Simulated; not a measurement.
# Fe2C2O6, r2SCAN: a self-consistent calculation at fixed positions

Program: an electronic-structure code (development build), plane waves with its own PAW datasets. The cell is strained, with displaced atoms. It was generated, and needn't be a real material.

## Input

Lengths are in Å, energies in eV and positions fractional. Keys for the starting density, mixing and convergence are left out.

```yaml
crystal:
  lattice:
    - [2.16936, -3.803337, 0.005343]
    - [-2.156467, 1.26922, 4.243522]
    - [-2.216534, -3.830573, -0.024086]
  atoms:
    - { symbol: Fe, position: [0.984879, 0.01033, 0.987841], spin: 4.0 }
    - { symbol: Fe, position: [0.016783, 0.493071, 0.470495], spin: 4.0 }
    - { symbol: C, position: [0.508511, 0.758348, 0.735523] }
    - { symbol: C, position: [0.476477, 0.23037, 0.254788] }
    - { symbol: O, position: [0.812897, 0.76537, 0.472376] }
    - { symbol: O, position: [0.18532, 0.740192, 0.774361] }
    - { symbol: O, position: [0.479644, 0.730604, 0.049021] }
    - { symbol: O, position: [0.24807, 0.276555, 0.523497] }
    - { symbol: O, position: [0.775541, 0.244425, 0.264259] }
    - { symbol: O, position: [0.470895, 0.234507, 0.975617] }
kpoints:
  mp_grid: { grid: [6, 4, 5], shift: [0.5, 0.0, 0.0] }
magnetization:
  spin_polarized: true
scf:
  occupations: { method: fermi_dirac }
hamiltonian:
  pseudopotentials: { kind: paw }
  xc: r2scan
basis:
  ecutwfc: 500
```

## Result

- Free energy: -12880.6568 eV per cell, -1288.0657 eV per atom (its zero depends on the PAW datasets)
- Energy extrapolated to zero smearing: -12880.6563 eV per cell
- Valence electrons: 76
- k-points at the start of the run: 60
- Spin: collinear
- Total spin moment of the cell: about 0.0 μB

Electrons near each atom are the smooth valence density's integral over a sphere (radii in Å: Fe 1.40, C 1.06, O 0.95). The spheres may overlap, only waves up to 11 Å⁻¹ are summed, and the values aren't ionic charges. The spin moments are the program's own, from other spheres that don't overlap.

| Atom | Electrons | Spin moment, μB |
|---|---|---|
| Fe 1 | 17.12 | -0.03 |
| Fe 2 | 17.42 | 0.03 |
| C 3 | 5.98 | 0.00 |
| C 4 | 6.43 | 0.00 |
| O 5 | 6.14 | -0.01 |
| O 6 | 6.07 | 0.00 |
| O 7 | 6.13 | -0.01 |
| O 8 | 6.26 | 0.01 |
| O 9 | 6.15 | 0.00 |
| O 10 | 6.13 | 0.00 |

Long-wave Fourier components of the smooth valence density, as its integral over the cell times exp(-iG·r), in electrons:

| h k l | d, Å | Re | Im |
|---|---|---|---|
| 0 1 0 | 4.255 | -0.16 | -1.41 |
| 0 0 1 | 3.676 | 0.08 | -2.30 |
| 1 0 1 | 3.652 | -0.71 | 0.49 |
| 1 -1 0 | 3.618 | 0.50 | 2.61 |
| 1 -1 1 | 3.283 | 14.6 | 3.33 |
| 1 0 0 | 3.267 | 14.6 | -1.82 |
| 0 1 1 | 3.259 | 13.7 | 3.11 |
| 0 1 -1 | 2.467 | 27.9 | -1.75 |
| 1 1 1 | 2.442 | 26.4 | -0.14 |
| 1 -2 0 | 2.428 | 26.2 | -0.42 |
| 1 0 2 | 2.213 | 12.2 | 5.27 |
| 1 -1 -1 | 2.193 | 10.9 | -2.41 |
| 2 -1 1 | 2.189 | 10.7 | 2.36 |
| 0 2 0 | 2.127 | -3.98 | -0.93 |

This state isn't known to be the ground state.
